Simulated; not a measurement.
# Ni2Si2O8, a composed functional: a self-consistent calculation at fixed positions

Program: an electronic-structure code (development build), plane waves with its own PAW datasets. The cell is a known structure type with other elements put in, at an estimated volume. It was generated, and needn't be a real material.

## Input

Lengths are in Å, energies in eV and positions fractional. Keys for the starting density, mixing and convergence are left out.

```yaml
crystal:
  lattice:
    - [-3.21229603, 3.21229603, 2.90842362]
    - [3.21229603, -3.21229603, 2.90842362]
    - [3.21229603, 3.21229603, -2.90842362]
  atoms:
    - { symbol: Ni, position: [0.875, 0.125, 0.75] }
    - { symbol: Ni, position: [0.125, 0.875, 0.25] }
    - { symbol: Si, position: [0.375, 0.625, 0.75] }
    - { symbol: Si, position: [0.625, 0.375, 0.25] }
    - { symbol: O, position: [0.2614, 0.1953, 0.0661] }
    - { symbol: O, position: [0.1953, 0.6292, 0.9339] }
    - { symbol: O, position: [0.6292, 0.1953, 0.4339] }
    - { symbol: O, position: [0.1953, 0.2614, 0.5661] }
    - { symbol: O, position: [0.7386, 0.8047, 0.9339] }
    - { symbol: O, position: [0.8047, 0.7386, 0.4339] }
    - { symbol: O, position: [0.3708, 0.8047, 0.5661] }
    - { symbol: O, position: [0.8047, 0.3708, 0.0661] }
kpoints:
  mp_grid: { grid: [4, 4, 4], shift: [0.5, 0.5, 0.5] }
magnetization:
  spin_polarized: false
scf:
  occupations: { method: gaussian, width: 0.1405 }
  lower_state_search: "off"
hamiltonian:
  pseudopotentials: { kind: paw }
  xc:
    exchange: { pbe: { weight: 1.0, kappa: 0.457, mu: 0.1544 } }
    correlation: { pbe: { weight: 1.0, beta: 0.06 } }
basis:
  ecutwfc: 420
```

## Result

- Free energy: -17351.6866 eV per cell, -1445.9739 eV per atom (its zero depends on the PAW datasets)
- Energy extrapolated to zero smearing: -17351.6236 eV per cell
- Valence electrons: 92
- k-points at the start of the run: 11
- Spin: not polarised

Electrons near each atom are the smooth valence density's integral over a sphere (radii in Å: Ni 1.38, Si 1.40, O 0.95). The spheres may overlap, only waves up to 11 Å⁻¹ are summed, and the values aren't ionic charges.

| Atom | Electrons |
|---|---|
| Ni 1 | 17.47 |
| Ni 2 | 17.47 |
| Si 3 | 8.17 |
| Si 4 | 8.17 |
| O 5 | 5.72 |
| O 6 | 5.72 |
| O 7 | 5.72 |
| O 8 | 5.72 |
| O 9 | 5.72 |
| O 10 | 5.72 |
| O 11 | 5.72 |
| O 12 | 5.72 |

Long-wave Fourier components of the smooth valence density, as its integral over the cell times exp(-iG·r), in electrons:

| h k l | d, Å | Re | Im |
|---|---|---|---|
| 1 0 0 | 4.312 | 17.9 | 0.00 |
| 0 1 -1 | 4.312 | -17.9 | 0.00 |
| 0 1 0 | 4.312 | 17.9 | 0.00 |
| 1 0 -1 | 4.312 | 17.9 | 0.00 |
| 1 -1 1 | 3.212 | -35.6 | 0.00 |
| 1 -1 -1 | 3.212 | 35.6 | 0.00 |
| 0 1 1 | 2.576 | 6.94 | 0.00 |
| 0 1 -2 | 2.576 | -6.94 | 0.00 |
| 1 0 1 | 2.576 | -6.94 | 0.00 |
| 1 0 -2 | 2.576 | -6.94 | 0.00 |
| 1 -2 0 | 2.576 | -6.94 | 0.00 |
| 1 -2 1 | 2.576 | -6.94 | 0.00 |
| 2 -1 0 | 2.576 | -6.94 | 0.00 |
| 2 -1 -1 | 2.576 | 6.94 | 0.00 |

This state isn't known to be the ground state.
